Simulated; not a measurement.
# Au4Si4Nd2, PBE: a self-consistent calculation at fixed positions

Program: an electronic-structure code (development build), plane waves with its own PAW datasets. The cell is disordered. It was generated, and needn't be a real material.

## Input

Lengths are in Å, energies in eV and positions fractional. Keys for the starting density, mixing and convergence are left out.

```yaml
crystal:
  lattice:
    - [5.754916, 1.06358, -0.729406]
    - [0.467754, 6.457965, 0.374789]
    - [-0.738261, 0.121511, 5.339162]
  atoms:
    - { symbol: Au, position: [0.967871, 0.929244, 0.387496] }
    - { symbol: Au, position: [0.476896, 0.04357, 0.270752] }
    - { symbol: Au, position: [0.852432, 0.553453, 0.260488] }
    - { symbol: Au, position: [0.688545, 0.899417, 0.923169] }
    - { symbol: Si, position: [0.810632, 0.249456, 0.577795] }
    - { symbol: Si, position: [0.622677, 0.554987, 0.805735] }
    - { symbol: Si, position: [0.933106, 0.658618, 0.699657] }
    - { symbol: Si, position: [0.715385, 0.247436, 0.089387] }
    - { symbol: Nd, position: [0.298127, 0.295778, 0.661654] }
    - { symbol: Nd, position: [0.312647, 0.646296, 0.15137] }
kpoints:
  mp_grid: { grid: [4, 3, 4], shift: [0.0, 0.5, 0.5] }
magnetization:
  spin_polarized: true
  magnetic_field: -4.49
scf:
  occupations: { method: fermi_dirac }
hamiltonian:
  pseudopotentials: { kind: paw }
  xc: pbe
basis:
  ecutwfc: 420
```

## Result

- Free energy: -69801.6039 eV per cell, -6980.1604 eV per atom (its zero depends on the PAW datasets)
- Energy extrapolated to zero smearing: -69801.4329 eV per cell
- Valence electrons: 120
- k-points at the start of the run: 24
- Spin: collinear
- Total spin moment of the cell: about -7.0 μB

Electrons near each atom are the smooth valence density's integral over a sphere (radii in Å: Au 1.40, Si 1.40, Nd 1.40). The spheres may overlap, only waves up to 11 Å⁻¹ are summed, and the values aren't ionic charges. The spin moments are the program's own, from other spheres that don't overlap.

| Atom | Electrons | Spin moment, μB |
|---|---|---|
| Au 1 | 18.18 | 0.00 |
| Au 2 | 18.01 | 0.00 |
| Au 3 | 18.28 | 0.00 |
| Au 4 | 18.24 | 0.00 |
| Si 5 | 3.44 | 0.01 |
| Si 6 | 3.88 | 0.00 |
| Si 7 | 3.82 | 0.00 |
| Si 8 | 3.91 | 0.00 |
| Nd 9 | 11.74 | -3.15 |
| Nd 10 | 11.67 | -3.28 |

Long-wave Fourier components of the smooth valence density, as its integral over the cell times exp(-iG·r), in electrons:

| h k l | d, Å | Re | Im |
|---|---|---|---|
| 0 1 0 | 6.230 | 14.5 | 13.8 |
| 1 0 0 | 5.496 | -2.97 | 16.8 |
| 0 0 1 | 5.166 | -0.56 | -29.3 |
| 1 1 0 | 4.816 | -24.1 | 17.8 |
| 1 0 -1 | 4.428 | -21.6 | 14.2 |
| 0 1 1 | 4.281 | 9.25 | 7.67 |
| 1 1 -1 | 3.788 | -2.00 | 0.20 |
| 0 1 -1 | 3.729 | -13.4 | 14.3 |
| 1 -1 0 | 3.661 | 2.06 | -3.75 |
| 1 -1 -1 | 3.454 | 7.83 | -1.32 |
| 1 0 1 | 3.330 | -11.0 | 3.65 |
| 1 1 1 | 3.306 | -11.7 | -0.80 |
| 0 2 0 | 3.115 | 21.6 | 2.30 |
| 1 2 0 | 3.091 | -6.36 | 23.7 |

This state isn't known to be the ground state. An open f shell has many self-consistent states, and a run often ends in a higher one.
